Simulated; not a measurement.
# F6TlCs3, r2SCAN: a self-consistent calculation at fixed positions

Program: an electronic-structure code (development build), plane waves with its own PAW datasets. The cell matches entry 1529658 of the Crystallography Open Database, at 1.027 times its volume per atom.

## Input

Lengths are in Å, energies in eV and positions fractional. Keys for the starting density, mixing and convergence are left out.

```yaml
crystal:
  lattice:
    - [0.0, 6.851397, 0.0]
    - [6.851397, 0.0, 0.0]
    - [3.425699, 3.425699, -4.863584]
  atoms:
    - { symbol: F, position: [0.0, 0.29, 0.0] }
    - { symbol: F, position: [0.29, 0.0, 0.0] }
    - { symbol: F, position: [0.0, 0.71, 0.0] }
    - { symbol: F, position: [0.71, 0.0, 0.0] }
    - { symbol: Tl, position: [0.0, 0.0, 0.0] }
    - { symbol: F, position: [0.21, 0.21, 0.58] }
    - { symbol: F, position: [0.79, 0.79, 0.42] }
    - { symbol: Cs, position: [0.5, 0.5, 0.0] }
    - { symbol: Cs, position: [0.75, 0.25, 0.5] }
    - { symbol: Cs, position: [0.25, 0.75, 0.5] }
kpoints:
  mp_grid: { grid: [3, 3, 4], shift: [0.5, 0.5, 0.0] }
magnetization:
  spin_polarized: false
scf:
  occupations: { method: fermi_dirac }
  lower_state_search: "off"
hamiltonian:
  pseudopotentials: { kind: paw }
  xc: r2scan
basis:
  ecutwfc: 500
```

## Result

- Free energy: -33381.7980 eV per cell, -3338.1798 eV per atom (its zero depends on the PAW datasets)
- Energy extrapolated to zero smearing: -33381.7980 eV per cell
- Valence electrons: 82
- k-points at the start of the run: 14
- Spin: not polarised

Electrons near each atom are the smooth valence density's integral over a sphere (radii in Å: F 0.96, Tl 1.40, Cs 1.40). The spheres may overlap, only waves up to 11 Å⁻¹ are summed, and the values aren't ionic charges.

| Atom | Electrons |
|---|---|
| F 1 | 6.78 |
| F 2 | 6.78 |
| F 3 | 6.78 |
| F 4 | 6.78 |
| Tl 5 | 12.00 |
| F 6 | 6.76 |
| F 7 | 6.76 |
| Cs 8 | 6.68 |
| Cs 9 | 6.70 |
| Cs 10 | 6.70 |

Long-wave Fourier components of the smooth valence density, as its integral over the cell times exp(-iG·r), in electrons:

| h k l | d, Å | Re | Im |
|---|---|---|---|
| 0 1 1 | 5.601 | 17.5 | 0.00 |
| 0 1 0 | 5.601 | 17.5 | 0.00 |
| 1 0 0 | 5.601 | 17.5 | 0.00 |
| 1 0 1 | 5.601 | 17.5 | 0.00 |
| 0 0 1 | 4.864 | 18.7 | 0.00 |
| 1 -1 0 | 4.845 | 10.5 | 0.00 |
| 1 1 1 | 4.845 | 10.5 | 0.00 |
| 1 1 2 | 3.432 | 2.84 | 0.00 |
| 1 -1 -1 | 3.432 | 2.84 | 0.00 |
| 1 1 0 | 3.432 | 2.84 | 0.00 |
| 1 -1 1 | 3.432 | 2.84 | 0.00 |
| 0 2 1 | 3.426 | 32.6 | 0.00 |
| 2 0 1 | 3.426 | 32.6 | 0.00 |
| 0 1 2 | 2.931 | 4.62 | 0.00 |

This state isn't known to be the ground state.
